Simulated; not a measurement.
# Ba2YCu3O7, a composed functional: a self-consistent calculation at fixed positions

Program: an electronic-structure code (development build), plane waves with its own PAW datasets. The cell is a slab in vacuum. It was generated, and needn't be a real material.

## Input

Lengths are in Å, energies in eV and positions fractional. Keys for the starting density, mixing and convergence are left out.

```yaml
crystal:
  lattice:
    - [11.573783, 0.0, 0.0]
    - [0.190145, -3.770082, 0.0]
    - [0.0, 0.0, 19.04347096]
  atoms:
    - { symbol: Ba, position: [0.182024, 0.516569, 0.4463472] }
    - { symbol: Ba, position: [0.823989, 0.493371, 0.44664994] }
    - { symbol: "Y", position: [0.500939, 0.513711, 0.44760781] }
    - { symbol: Cu, position: [0.008728, 0.042943, 0.5536528] }
    - { symbol: Cu, position: [0.356368, 0.013919, 0.55134141] }
    - { symbol: Cu, position: [0.638598, 0.028463, 0.55058937] }
    - { symbol: O, position: [0.166303, 0.031304, 0.5503467] }
    - { symbol: O, position: [0.828185, 0.033686, 0.55040356] }
    - { symbol: O, position: [0.382894, 0.978664, 0.44886602] }
    - { symbol: O, position: [0.627696, 0.992564, 0.45280082] }
    - { symbol: O, position: [0.383992, 0.520688, 0.55218796] }
    - { symbol: O, position: [0.62437, 0.511252, 0.55169461] }
    - { symbol: O, position: [0.015971, 0.48595, 0.55235615] }
kpoints:
  mp_grid: { grid: [2, 5, 1], shift: [0.5, 0.5, 0.0] }
magnetization:
  spin_polarized: false
scf:
  occupations: { method: fermi_dirac, width: 0.0277 }
  lower_state_search: "off"
hamiltonian:
  pseudopotentials: { kind: paw }
  xc: { exchange: r2scan, correlation: pbe }
efield:
  axis: 3
  dipole_correction: true
basis:
  ecutwfc: 500
```

## Result

- Free energy: -39656.4912 eV per cell, -3050.4993 eV per atom (its zero depends on the PAW datasets)
- Energy extrapolated to zero smearing: -39656.4755 eV per cell
- Valence electrons: 130
- k-points at the start of the run: 5
- Spin: not polarised

Electrons near each atom are the smooth valence density's integral over a sphere (radii in Å: Ba 1.40, Y 1.40, Cu 1.40, O 0.95). The spheres may overlap, only waves up to 11 Å⁻¹ are summed, and the values aren't ionic charges.

| Atom | Electrons |
|---|---|
| Ba 1 | 7.34 |
| Ba 2 | 7.35 |
| Y 3 | 8.89 |
| Cu 4 | 19.45 |
| Cu 5 | 18.79 |
| Cu 6 | 19.03 |
| O 7 | 5.59 |
| O 8 | 5.52 |
| O 9 | 5.70 |
| O 10 | 5.68 |
| O 11 | 5.64 |
| O 12 | 5.65 |
| O 13 | 5.69 |

Long-wave Fourier components of the smooth valence density, as its integral over the cell times exp(-iG·r), in electrons:

| h k l | d, Å | Re | Im |
|---|---|---|---|
| 0 0 1 | 19.044 | -122 | 14.4 |
| 1 0 0 | 11.559 | -12.7 | -1.43 |
| 1 0 1 | 9.881 | 12.8 | 4.32 |
| 1 0 -1 | 9.881 | 11.7 | -1.77 |
| 0 0 2 | 9.522 | 98.6 | -27.7 |
| 1 0 2 | 7.349 | -11.7 | -6.65 |
| 1 0 -2 | 7.349 | -9.64 | 4.95 |
| 0 0 3 | 6.348 | -65.9 | 38.3 |
| 2 0 0 | 5.779 | 10.4 | -3.20 |
| 1 0 3 | 5.564 | 9.40 | 8.00 |
| 1 0 -3 | 5.564 | 6.63 | -7.49 |
| 2 0 1 | 5.530 | -8.51 | 6.68 |
| 2 0 -1 | 5.530 | -10.9 | -0.50 |
| 2 0 2 | 4.941 | 5.69 | -9.30 |

This state isn't known to be the ground state.
